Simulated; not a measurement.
# Zr4O8, PBE: a self-consistent calculation at fixed positions

Program: an electronic-structure code (development build), plane waves with its own PAW datasets. The cell is strained, with displaced atoms. It was generated, and needn't be a real material.

## Input

Lengths are in Å, energies in eV and positions fractional. Keys for the starting density, mixing and convergence are left out.

```yaml
crystal:
  lattice:
    - [5.081531, -0.086839, 0.035327]
    - [-0.087898, 5.11658, 0.062648]
    - [-0.807974, 0.077545, 5.316441]
  atoms:
    - { symbol: Zr, position: [0.266553, 0.037957, 0.222174] }
    - { symbol: Zr, position: [0.725045, 0.529444, 0.276236] }
    - { symbol: Zr, position: [0.709813, 0.971631, 0.796611] }
    - { symbol: Zr, position: [0.277804, 0.452109, 0.702744] }
    - { symbol: O, position: [0.040109, 0.343145, 0.336551] }
    - { symbol: O, position: [0.923494, 0.835469, 0.123877] }
    - { symbol: O, position: [0.915186, 0.644608, 0.646068] }
    - { symbol: O, position: [0.071576, 0.1576, 0.834419] }
    - { symbol: O, position: [0.467835, 0.761676, 0.48702] }
    - { symbol: O, position: [0.54114, 0.26183, 0.025365] }
    - { symbol: O, position: [0.542007, 0.256287, 0.517288] }
    - { symbol: O, position: [0.457615, 0.759115, 0.962026] }
kpoints:
  mp_grid: { grid: [4, 4, 4], shift: [0.5, 0.0, 0.5] }
magnetization:
  spin_polarized: false
scf:
  occupations: { method: fermi_dirac }
  lower_state_search: "off"
hamiltonian:
  pseudopotentials: { kind: paw }
  xc: pbe
basis:
  ecutwfc: 420
```

## Result

- Free energy: -21294.5445 eV per cell, -1774.5454 eV per atom (its zero depends on the PAW datasets)
- Energy extrapolated to zero smearing: -21294.5445 eV per cell
- Valence electrons: 96
- k-points at the start of the run: 32
- Spin: not polarised

Electrons near each atom are the smooth valence density's integral over a sphere (radii in Å: Zr 1.40, O 0.95). The spheres may overlap, only waves up to 11 Å⁻¹ are summed, and the values aren't ionic charges.

| Atom | Electrons |
|---|---|
| Zr 1 | 10.28 |
| Zr 2 | 10.69 |
| Zr 3 | 10.60 |
| Zr 4 | 10.43 |
| O 5 | 5.85 |
| O 6 | 5.86 |
| O 7 | 5.74 |
| O 8 | 5.83 |
| O 9 | 5.79 |
| O 10 | 5.83 |
| O 11 | 5.83 |
| O 12 | 5.82 |

Long-wave Fourier components of the smooth valence density, as its integral over the cell times exp(-iG·r), in electrons:

| h k l | d, Å | Re | Im |
|---|---|---|---|
| 0 0 1 | 5.321 | 0.37 | 0.70 |
| 0 1 0 | 5.113 | -0.39 | -1.57 |
| 1 0 0 | 5.027 | -7.33 | 1.72 |
| 1 0 -1 | 3.946 | -0.38 | 2.59 |
| 0 1 1 | 3.733 | 12.2 | 2.01 |
| 0 1 -1 | 3.643 | 13.4 | 0.20 |
| 1 -1 0 | 3.640 | 7.30 | -0.88 |
| 1 1 0 | 3.532 | -8.89 | -2.10 |
| 1 0 1 | 3.419 | 1.26 | -0.51 |
| 1 -1 -1 | 3.189 | 25.4 | -0.76 |
| 1 1 -1 | 3.062 | 22.8 | 2.49 |
| 1 -1 1 | 2.849 | -13.2 | 0.55 |
| 1 1 1 | 2.836 | -12.3 | 0.43 |
| 0 0 2 | 2.660 | -7.26 | -0.61 |

This state isn't known to be the ground state.
